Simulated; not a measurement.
# NbLiCs2Cl6, r2SCAN +U with spin-orbit coupling: a self-consistent calculation at fixed positions

Program: an electronic-structure code (development build), plane waves with its own PAW datasets. The cell is a known structure type with other elements put in, at an estimated volume. It was generated, and needn't be a real material.

## Input

Lengths are in Å, energies in eV and positions fractional. Keys for the starting density, mixing and convergence are left out.

```yaml
crystal:
  lattice:
    - [0.0, 4.97882262, 4.97882262]
    - [4.97882262, 0.0, 4.97882262]
    - [4.97882262, 4.97882262, 0.0]
  atoms:
    - { symbol: Nb, position: [0.0, 0.0, 0.0] }
    - { symbol: Li, position: [0.5, 0.5, 0.5] }
    - { symbol: Cs, position: [0.25, 0.25, 0.25] }
    - { symbol: Cs, position: [0.75, 0.75, 0.75] }
    - { symbol: Cl, position: [0.748050613, 0.251949387, 0.251949387] }
    - { symbol: Cl, position: [0.251949387, 0.748050613, 0.748050613] }
    - { symbol: Cl, position: [0.251949387, 0.748050613, 0.251949387] }
    - { symbol: Cl, position: [0.748050613, 0.251949387, 0.748050613] }
    - { symbol: Cl, position: [0.251949387, 0.251949387, 0.748050613] }
    - { symbol: Cl, position: [0.748050613, 0.748050613, 0.251949387] }
kpoints:
  mp_grid: { grid: [3, 3, 3], shift: [0.0, 0.0, 0.0] }
magnetization:
  noncollinear: true
  spin_orbit: true
scf:
  occupations: { method: fermi_dirac }
hamiltonian:
  pseudopotentials: { kind: paw_fr }
  xc: r2scan
  hubbard:
    projectors: all-electron-ortho-atomic
    sites: [{ species: Nb, l: d, u: 3.76, j: 0.57 }]
basis:
  ecutwfc: 500
```

## Result

- Free energy: -22624.6614 eV per cell, -2262.4661 eV per atom (its zero depends on the PAW datasets)
- Energy extrapolated to zero smearing: -22624.6612 eV per cell
- Valence electrons: 76
- k-points at the start of the run: 14 (the crystal's symmetry wasn't imposed)
- Spin: spinor wavefunctions, with every site's spin moment under 0.01 μB

Electrons near each atom are the smooth valence density's integral over a sphere (radii in Å: Nb 1.40, Li 1.40, Cs 1.40, Cl 1.28). The spheres may overlap, only waves up to 11 Å⁻¹ are summed, and the values aren't ionic charges.

| Atom | Electrons |
|---|---|
| Nb 1 | 11.08 |
| Li 2 | 2.80 |
| Cs 3 | 6.70 |
| Cs 4 | 6.70 |
| Cl 5 | 6.30 |
| Cl 6 | 6.30 |
| Cl 7 | 6.30 |
| Cl 8 | 6.30 |
| Cl 9 | 6.30 |
| Cl 10 | 6.30 |

Eigenvalues of the Hubbard occupation matrices (spin and orbital together):

- Nb 1 4d: 0.14 0.14 0.14 0.14 0.27 0.27 0.28 0.28 0.98 0.98

Long-wave Fourier components of the smooth valence density, as its integral over the cell times exp(-iG·r), in electrons:

| h k l | d, Å | Re | Im |
|---|---|---|---|
| 0 1 0 | 5.749 | 7.56 | 0.00 |
| 1 0 0 | 5.749 | 7.56 | 0.00 |
| 1 1 1 | 5.749 | 7.56 | 0.00 |
| 0 0 1 | 5.749 | 7.56 | 0.00 |
| 0 1 1 | 4.979 | 11.4 | 0.00 |
| 1 0 1 | 4.979 | 11.5 | 0.00 |
| 1 1 0 | 4.979 | 11.4 | 0.00 |
| 0 1 -1 | 3.521 | 8.96 | 0.00 |
| 1 0 -1 | 3.521 | 8.94 | 0.00 |
| 1 1 2 | 3.521 | 8.96 | 0.00 |
| 1 2 1 | 3.521 | 8.94 | 0.00 |
| 1 -1 0 | 3.521 | 8.96 | 0.00 |
| 2 1 1 | 3.521 | 8.96 | 0.00 |
| 0 1 2 | 3.002 | 4.96 | 0.00 |

A later search on this cell and these settings reached a state 147 meV per atom lower, so the state above isn't the ground state.
